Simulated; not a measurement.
# C2FH3, r2SCAN: a self-consistent calculation at fixed positions

Program: an electronic-structure code (development build), plane waves with its own PAW datasets. The system is an isolated atom, molecule or cluster in a periodic box.

## Input

Lengths are in Å, energies in eV and positions fractional. Keys for the starting density, mixing and convergence are left out.

```yaml
crystal:
  lattice:
    - [8.806398, 0.0, 0.0]
    - [0.0, 10.94835, 0.0]
    - [0.0, 0.0, 10.194237]
  atoms:
    - { symbol: C, position: [0.502840813, 0.545893502, 0.526794274], spin: 0.3333 }
    - { symbol: C, position: [0.506488251, 0.434352296, 0.475400451], spin: 0.3333 }
    - { symbol: F, position: [0.465806932, 0.641375535, 0.454944022], spin: 0.3333 }
    - { symbol: H, position: [0.52913838, 0.556960573, 0.628320946] }
    - { symbol: H, position: [0.534193068, 0.358624465, 0.531762556] }
    - { symbol: H, position: [0.478388807, 0.423965224, 0.371679054] }
kpoints:
  mp_grid: { grid: [1, 1, 1], shift: [0.0, 0.0, 0.0] }
magnetization:
  spin_polarized: true
scf:
  occupations: { method: fermi_dirac, width: 0.0135 }
hamiltonian:
  pseudopotentials: { kind: paw }
  xc: r2scan
basis:
  ecutwfc: 500
total_charge: 1
```

## Result

- Free energy: -1351.8541 eV per cell, -225.3090 eV per atom (its zero depends on the PAW datasets)
- Energy extrapolated to zero smearing: -1351.8541 eV per cell
- Valence electrons: 17
- k-points at the start of the run: 1
- Spin: collinear
- Total spin moment of the cell: about 1.0 μB

Electrons near each atom are the smooth valence density's integral over a sphere (radii in Å: C 1.06, F 0.96, H 0.66). The spheres may overlap, only waves up to 11 Å⁻¹ are summed, and the values aren't ionic charges. The spin moments are the program's own, from other spheres that don't overlap.

| Atom | Electrons | Spin moment, μB |
|---|---|---|
| C 1 | 4.94 | 0.06 |
| C 2 | 4.53 | 0.10 |
| F 3 | 6.80 | 0.11 |
| H 4 | 0.89 | -0.01 |
| H 5 | 0.92 | -0.01 |
| H 6 | 0.84 | -0.01 |

Long-wave Fourier components of the smooth valence density, as its integral over the cell times exp(-iG·r), in electrons:

| h k l | d, Å | Re | Im |
|---|---|---|---|
| 0 1 0 | 10.948 | -13.1 | 4.09 |
| 0 0 1 | 10.194 | -15.6 | -1.72 |
| 1 0 0 | 8.806 | -16.0 | -1.02 |
| 0 1 1 | 7.461 | 12.7 | -2.83 |
| 0 1 -1 | 7.461 | 11.2 | -4.83 |
| 1 1 0 | 6.862 | 13.5 | -3.31 |
| 1 -1 0 | 6.862 | 11.2 | 4.42 |
| 1 0 1 | 6.664 | 14.1 | 2.59 |
| 1 0 -1 | 6.664 | 15.3 | -0.67 |
| 1 1 1 | 5.692 | -12.7 | 1.86 |
| 1 1 -1 | 5.692 | -12.1 | 4.34 |
| 1 -1 1 | 5.692 | -9.05 | -4.81 |
| 1 -1 -1 | 5.692 | -11.2 | -3.48 |
| 0 2 0 | 5.474 | 4.43 | -4.66 |

This state isn't known to be the ground state.
